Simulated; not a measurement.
# Zn2Cd2Ba2, a composed functional: a self-consistent calculation at fixed positions

Program: an electronic-structure code (development build), plane waves with its own PAW datasets. The cell is a known structure type with other elements put in, then strained and with its atoms displaced. It was generated, and needn't be a real material.

## Input

Lengths are in Å, energies in eV and positions fractional. Keys for the starting density, mixing and convergence are left out.

```yaml
crystal:
  lattice:
    - [4.661744, -0.001808, 0.011975]
    - [-2.332438, 4.036922, -0.012882]
    - [0.024249, -0.016122, 9.482592]
  atoms:
    - { symbol: Zn, position: [0.315404, 0.663529, 0.756259] }
    - { symbol: Zn, position: [0.67976, 0.324293, 0.23888] }
    - { symbol: Cd, position: [0.36928, 0.666236, 0.240199] }
    - { symbol: Cd, position: [0.674924, 0.338667, 0.741223] }
    - { symbol: Ba, position: [0.00844, 0.986456, 0.990686] }
    - { symbol: Ba, position: [0.018504, 0.021662, 0.49719] }
kpoints:
  mp_grid: { grid: [5, 5, 2], shift: [0.0, 0.0, 0.5] }
magnetization:
  spin_polarized: false
scf:
  occupations: { method: fermi_dirac }
  lower_state_search: "off"
hamiltonian:
  pseudopotentials: { kind: paw }
  xc: { exchange: r2scan, correlation: pbesol }
basis:
  ecutwfc: 500
```

## Result

- Free energy: -35165.4008 eV per cell, -5860.9001 eV per atom (its zero depends on the PAW datasets)
- Energy extrapolated to zero smearing: -35165.3233 eV per cell
- Valence electrons: 84
- k-points at the start of the run: 25
- Spin: not polarised

Electrons near each atom are the smooth valence density's integral over a sphere (radii in Å: Zn 1.40, Cd 1.40, Ba 1.40). The spheres may overlap, only waves up to 11 Å⁻¹ are summed, and the values aren't ionic charges.

| Atom | Electrons |
|---|---|
| Zn 1 | 11.24 |
| Zn 2 | 11.22 |
| Cd 3 | 18.85 |
| Cd 4 | 18.87 |
| Ba 5 | 7.36 |
| Ba 6 | 7.37 |

Long-wave Fourier components of the smooth valence density, as its integral over the cell times exp(-iG·r), in electrons:

| h k l | d, Å | Re | Im |
|---|---|---|---|
| 0 0 1 | 9.482 | 1.38 | 0.39 |
| 0 0 2 | 4.741 | -41.8 | -3.62 |
| 1 -1 0 | 4.038 | -14.0 | 1.23 |
| 0 1 0 | 4.036 | -15.3 | -0.37 |
| 1 0 0 | 4.035 | -15.6 | 1.51 |
| 1 -1 1 | 3.724 | 12.1 | -2.23 |
| 0 1 -1 | 3.718 | -10.1 | 3.14 |
| 1 0 1 | 3.717 | -8.27 | 3.00 |
| 1 0 -1 | 3.710 | 6.94 | -4.79 |
| 0 1 1 | 3.709 | 9.14 | 1.43 |
| 1 -1 -1 | 3.707 | -13.1 | 3.59 |
| 0 0 3 | 3.161 | -3.14 | 0.28 |
| 1 -1 2 | 3.084 | 27.1 | 0.11 |
| 0 1 -2 | 3.079 | 30.8 | -2.48 |

This state isn't known to be the ground state.
